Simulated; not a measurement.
# C4H8, a composed functional: a self-consistent calculation at fixed positions

Program: an electronic-structure code (development build), plane waves with its own PAW datasets. The system is an isolated atom, molecule or cluster in a periodic box.

## Input

Lengths are in Å, energies in eV and positions fractional. Keys for the starting density, mixing and convergence are left out.

```yaml
crystal:
  lattice:
    - [13.091783, 0.0, 0.0]
    - [0.0, 12.542842, 0.0]
    - [0.0, 0.0, 12.471173]
  atoms:
    - { symbol: C, position: [0.594747752, 0.564867803, 0.434076405] }
    - { symbol: C, position: [0.55317561, 0.552477119, 0.536587587] }
    - { symbol: C, position: [0.470076401, 0.48873847, 0.550682947] }
    - { symbol: C, position: [0.420213076, 0.422248707, 0.455734727] }
    - { symbol: H, position: [0.649647569, 0.634314283, 0.431150127] }
    - { symbol: H, position: [0.640392142, 0.492631503, 0.40950909] }
    - { symbol: H, position: [0.5446773, 0.593130216, 0.367787244] }
    - { symbol: H, position: [0.577113828, 0.594982967, 0.603711478] }
    - { symbol: H, position: [0.425603232, 0.47836093, 0.632212756] }
    - { symbol: H, position: [0.472212039, 0.365685717, 0.428495] }
    - { symbol: H, position: [0.41517953, 0.488843161, 0.390348936] }
    - { symbol: H, position: [0.350352431, 0.393940108, 0.478739175] }
kpoints:
  mp_grid: { grid: [1, 1, 1], shift: [0.0, 0.0, 0.0] }
magnetization:
  spin_polarized: false
scf:
  occupations: { method: fermi_dirac }
  lower_state_search: "off"
hamiltonian:
  pseudopotentials: { kind: paw }
  xc:
    exchange: { pbe: { weight: 1.0, kappa: 1.286, mu: 0.2344 } }
    correlation: lyp
basis:
  ecutwfc: 420
```

## Result

- Free energy: -1140.1006 eV per cell, -95.0084 eV per atom (its zero depends on the PAW datasets)
- Energy extrapolated to zero smearing: -1140.1006 eV per cell
- Valence electrons: 24
- k-points at the start of the run: 1
- Spin: not polarised

Electrons near each atom are the smooth valence density's integral over a sphere (radii in Å: C 1.06, H 0.66). The spheres may overlap, only waves up to 11 Å⁻¹ are summed, and the values aren't ionic charges.

| Atom | Electrons |
|---|---|
| C 1 | 4.71 |
| C 2 | 4.80 |
| C 3 | 4.38 |
| C 4 | 4.59 |
| H 5 | 0.84 |
| H 6 | 0.84 |
| H 7 | 0.85 |
| H 8 | 0.94 |
| H 9 | 0.78 |
| H 10 | 0.94 |
| H 11 | 0.80 |
| H 12 | 0.97 |

Long-wave Fourier components of the smooth valence density, as its integral over the cell times exp(-iG·r), in electrons:

| h k l | d, Å | Re | Im |
|---|---|---|---|
| 1 0 0 | 13.092 | -20.4 | 1.23 |
| 0 1 0 | 12.543 | -21.1 | 0.93 |
| 0 0 1 | 12.471 | -21.1 | -2.01 |
| 1 1 0 | 9.057 | 14.3 | -1.74 |
| 1 -1 0 | 9.057 | 21.7 | -0.31 |
| 1 0 1 | 9.030 | 18.7 | 0.27 |
| 1 0 -1 | 9.030 | 17.2 | -2.25 |
| 0 1 1 | 8.844 | 18.5 | 0.82 |
| 0 1 -1 | 8.844 | 18.6 | -2.11 |
| 1 1 1 | 7.328 | -13.0 | 1.25 |
| 1 1 -1 | 7.328 | -12.0 | 1.41 |
| 1 -1 1 | 7.328 | -20.0 | -1.22 |
| 1 -1 -1 | 7.328 | -18.3 | 1.96 |
| 2 0 0 | 6.546 | 11.8 | -1.47 |

This state isn't known to be the ground state.
